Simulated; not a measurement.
# Er6RhTe2, a composed functional: a self-consistent calculation at fixed positions

Program: an electronic-structure code (development build), plane waves with its own PAW datasets. The cell is a known structure type with other elements put in, then strained and with its atoms displaced. It was generated, and needn't be a real material.

## Input

Lengths are in Å, energies in eV and positions fractional. Keys for the starting density, mixing and convergence are left out.

```yaml
crystal:
  lattice:
    - [4.089093, 7.182992, -0.029427]
    - [-4.031218, 7.149578, -0.042949]
    - [0.006724, -0.020779, 4.163392]
  atoms:
    - { symbol: Er, position: [0.242595, 0.757069, 0.033929] }
    - { symbol: Er, position: [0.764085, 0.982422, 0.965203] }
    - { symbol: Er, position: [0.002047, 0.203694, 0.927687] }
    - { symbol: Er, position: [0.618085, 0.355038, 0.507583] }
    - { symbol: Er, position: [0.380434, 0.02769, 0.52564] }
    - { symbol: Er, position: [0.00302, 0.579433, 0.458675] }
    - { symbol: Rh, position: [0.033904, 0.013956, 0.437977] }
    - { symbol: Te, position: [0.373245, 0.318711, 0.970538] }
    - { symbol: Te, position: [0.679206, 0.665945, 0.962804] }
kpoints:
  mp_grid: { grid: [3, 3, 4], shift: [0.0, 0.0, 0.5] }
magnetization:
  spin_polarized: false
scf:
  occupations: { method: fermi_dirac }
  lower_state_search: standard
hamiltonian:
  pseudopotentials: { kind: paw }
  xc: { exchange: r2scan, correlation: pbe }
basis:
  ecutwfc: 500
```

## Result

- Free energy: -92978.0401 eV per cell, -10330.8933 eV per atom (its zero depends on the PAW datasets)
- Energy extrapolated to zero smearing: -92976.9546 eV per cell
- Valence electrons: 181
- k-points at the start of the run: 18
- Spin: not polarised

Electrons near each atom are the smooth valence density's integral over a sphere (radii in Å: Er 1.40, Rh 1.40, Te 1.40). The spheres may overlap, only waves up to 11 Å⁻¹ are summed, and the values aren't ionic charges.

| Atom | Electrons |
|---|---|
| Er 1 | 20.08 |
| Er 2 | 20.03 |
| Er 3 | 20.28 |
| Er 4 | 20.01 |
| Er 5 | 20.00 |
| Er 6 | 19.93 |
| Rh 7 | 16.51 |
| Te 8 | 14.32 |
| Te 9 | 14.23 |

Long-wave Fourier components of the smooth valence density, as its integral over the cell times exp(-iG·r), in electrons:

| h k l | d, Å | Re | Im |
|---|---|---|---|
| 1 1 0 | 7.166 | 12.5 | 0.08 |
| 1 0 0 | 7.090 | 12.6 | -1.42 |
| 0 1 0 | 7.040 | 18.9 | -8.70 |
| 0 0 1 | 4.163 | 9.04 | 6.70 |
| 2 1 0 | 4.132 | -2.83 | -10.9 |
| 1 2 0 | 4.103 | 4.95 | -18.3 |
| 1 -1 0 | 4.060 | 0.43 | -13.7 |
| 1 1 -1 | 3.616 | 4.30 | 10.7 |
| 0 1 -1 | 3.596 | -4.89 | 7.80 |
| 1 0 -1 | 3.593 | 8.81 | 10.9 |
| 1 0 1 | 3.587 | -6.04 | -2.13 |
| 1 1 1 | 3.584 | 15.2 | -1.24 |
| 2 2 0 | 3.583 | 14.1 | -6.99 |
| 0 1 1 | 3.571 | 19.2 | 16.3 |

This state isn't known to be the ground state.
